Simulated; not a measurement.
# N4Be4Ca2MgPt3, PBE: a self-consistent calculation at fixed positions

Program: an electronic-structure code (development build), plane waves with its own PAW datasets. The cell is a stack of two films. It was generated, and needn't be a real material.

## Input

Lengths are in Å, energies in eV and positions fractional. Keys for the starting density, mixing and convergence are left out.

```yaml
crystal:
  lattice:
    - [5.307986, 0.00424, -0.002182]
    - [-2.419501, 4.72327, -0.001483]
    - [-0.002983, -0.003811, 7.262804]
  atoms:
    - { symbol: "N", position: [0.786777, 0.940092, 0.49621] }
    - { symbol: "N", position: [0.179797, 0.478412, 0.392793] }
    - { symbol: "N", position: [0.850853, 0.522382, 0.102569] }
    - { symbol: "N", position: [0.539958, 0.041951, 0.180596] }
    - { symbol: Be, position: [0.132478, 0.631986, 0.184994] }
    - { symbol: Be, position: [0.529752, 0.248621, 0.082337] }
    - { symbol: Be, position: [0.481807, 0.821881, 0.351452] }
    - { symbol: Be, position: [0.165562, 0.212951, 0.491722] }
    - { symbol: Ca, position: [0.005187, 0.098736, 0.161256] }
    - { symbol: Ca, position: [0.700058, 0.419502, 0.438931] }
    - { symbol: Mg, position: [0.35563, 0.863746, 0.809691] }
    - { symbol: Pt, position: [0.87441, 0.424393, 0.807425] }
    - { symbol: Pt, position: [0.817868, 0.88331, 0.84484] }
    - { symbol: Pt, position: [0.340869, 0.389127, 0.817379] }
kpoints:
  mp_grid: { grid: [4, 4, 3], shift: [0.5, 0.5, 0.5] }
magnetization:
  spin_polarized: false
scf:
  occupations: { method: fermi_dirac }
  lower_state_search: "off"
hamiltonian:
  pseudopotentials: { kind: paw }
  xc: pbe
basis:
  ecutwfc: 420
```

## Result

- Free energy: -45035.4138 eV per cell, -3216.8153 eV per atom (its zero depends on the PAW datasets)
- Energy extrapolated to zero smearing: -45035.3329 eV per cell
- Valence electrons: 112
- k-points at the start of the run: 24
- Spin: not polarised

Electrons near each atom are the smooth valence density's integral over a sphere (radii in Å: N 1.02, Be 1.31, Ca 1.40, Mg 1.40, Pt 1.40). The spheres may overlap, only waves up to 11 Å⁻¹ are summed, and the values aren't ionic charges.

| Atom | Electrons |
|---|---|
| N 1 | 4.66 |
| N 2 | 4.95 |
| N 3 | 4.96 |
| N 4 | 5.09 |
| Be 5 | 3.37 |
| Be 6 | 4.26 |
| Be 7 | 3.08 |
| Be 8 | 2.82 |
| Ca 9 | 8.82 |
| Ca 10 | 8.62 |
| Mg 11 | 9.31 |
| Pt 12 | 17.14 |
| Pt 13 | 17.05 |
| Pt 14 | 17.12 |

Long-wave Fourier components of the smooth valence density, as its integral over the cell times exp(-iG·r), in electrons:

| h k l | d, Å | Re | Im |
|---|---|---|---|
| 0 0 1 | 7.263 | 18.4 | 27.9 |
| 1 0 0 | 4.726 | 8.76 | 14.9 |
| 0 1 0 | 4.725 | -8.60 | -7.96 |
| 1 -1 0 | 4.527 | 3.54 | 6.11 |
| 1 0 -1 | 3.963 | 5.19 | 0.93 |
| 0 1 -1 | 3.963 | 9.16 | 9.63 |
| 1 0 1 | 3.959 | 4.10 | -1.43 |
| 0 1 1 | 3.959 | 0.61 | -7.13 |
| 1 -1 -1 | 3.842 | 5.63 | -4.63 |
| 1 -1 1 | 3.842 | 0.62 | 5.39 |
| 0 0 2 | 3.631 | -22.5 | 30.2 |
| 1 0 -2 | 2.881 | 0.87 | 9.82 |
| 0 1 -2 | 2.881 | 3.65 | 12.8 |
| 0 1 2 | 2.878 | -3.01 | -9.21 |

This state isn't known to be the ground state.
